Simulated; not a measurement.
# Os4Zr4Ge4, a composed functional: a self-consistent calculation at fixed positions

Program: an electronic-structure code (development build), plane waves with its own PAW datasets. The cell is a known structure type with other elements put in, then strained and with its atoms displaced. It was generated, and needn't be a real material.

## Input

Lengths are in Å, energies in eV and positions fractional. Keys for the starting density, mixing and convergence are left out.

```yaml
crystal:
  lattice:
    - [6.408247, 0.007153, 0.077193]
    - [0.004271, 3.910602, 0.00127]
    - [0.088865, 0.002448, 7.656907]
  atoms:
    - { symbol: Os, position: [0.147775, 0.246365, 0.061291] }
    - { symbol: Os, position: [0.349524, 0.74464, 0.558627] }
    - { symbol: Os, position: [0.645419, 0.241079, 0.438345] }
    - { symbol: Os, position: [0.861866, 0.760159, 0.932104] }
    - { symbol: Zr, position: [0.018075, 0.246405, 0.695129] }
    - { symbol: Zr, position: [0.47443, 0.748463, 0.178975] }
    - { symbol: Zr, position: [0.52342, 0.251815, 0.821623] }
    - { symbol: Zr, position: [0.983181, 0.742856, 0.314082] }
    - { symbol: Ge, position: [0.258068, 0.245291, 0.383921] }
    - { symbol: Ge, position: [0.242597, 0.749765, 0.875339] }
    - { symbol: Ge, position: [0.748584, 0.246415, 0.124309] }
    - { symbol: Ge, position: [0.741131, 0.739102, 0.61795] }
kpoints:
  mp_grid: { grid: [3, 5, 3], shift: [0.0, 0.0, 0.0] }
magnetization:
  spin_polarized: false
scf:
  occupations: { method: fermi_dirac }
  lower_state_search: "off"
hamiltonian:
  pseudopotentials: { kind: paw }
  xc:
    exchange: { pbe: { weight: 1.0, kappa: 1.094, mu: 0.253 } }
    correlation: pbe
basis:
  ecutwfc: 420
```

## Result

- Free energy: -79872.7699 eV per cell, -6656.0642 eV per atom (its zero depends on the PAW datasets)
- Energy extrapolated to zero smearing: -79872.6480 eV per cell
- Valence electrons: 168
- k-points at the start of the run: 23
- Spin: not polarised

Electrons near each atom are the smooth valence density's integral over a sphere (radii in Å: Os 1.40, Zr 1.40, Ge 1.40). The spheres may overlap, only waves up to 11 Å⁻¹ are summed, and the values aren't ionic charges.

| Atom | Electrons |
|---|---|
| Os 1 | 15.12 |
| Os 2 | 15.11 |
| Os 3 | 15.10 |
| Os 4 | 15.13 |
| Zr 5 | 10.23 |
| Zr 6 | 10.19 |
| Zr 7 | 10.18 |
| Zr 8 | 10.19 |
| Ge 9 | 13.76 |
| Ge 10 | 13.82 |
| Ge 11 | 13.70 |
| Ge 12 | 13.73 |

Long-wave Fourier components of the smooth valence density, as its integral over the cell times exp(-iG·r), in electrons:

| h k l | d, Å | Re | Im |
|---|---|---|---|
| 0 0 1 | 7.655 | 0.29 | 0.64 |
| 1 0 0 | 6.407 | -0.07 | -1.00 |
| 1 0 1 | 4.971 | 15.9 | 1.16 |
| 1 0 -1 | 4.857 | 16.1 | -1.67 |
| 0 1 0 | 3.911 | 0.72 | -0.04 |
| 0 0 2 | 3.828 | 13.5 | 1.62 |
| 0 1 1 | 3.483 | -18.2 | -1.21 |
| 0 1 -1 | 3.482 | 20.4 | 0.01 |
| 1 1 0 | 3.341 | 1.46 | 1.49 |
| 1 -1 0 | 3.335 | -0.60 | -1.03 |
| 1 0 2 | 3.321 | 14.0 | 0.39 |
| 1 0 -2 | 3.252 | -17.5 | -2.62 |
| 2 0 0 | 3.204 | -25.4 | -1.06 |
| 1 1 1 | 3.077 | 3.71 | 1.12 |

This state isn't known to be the ground state.
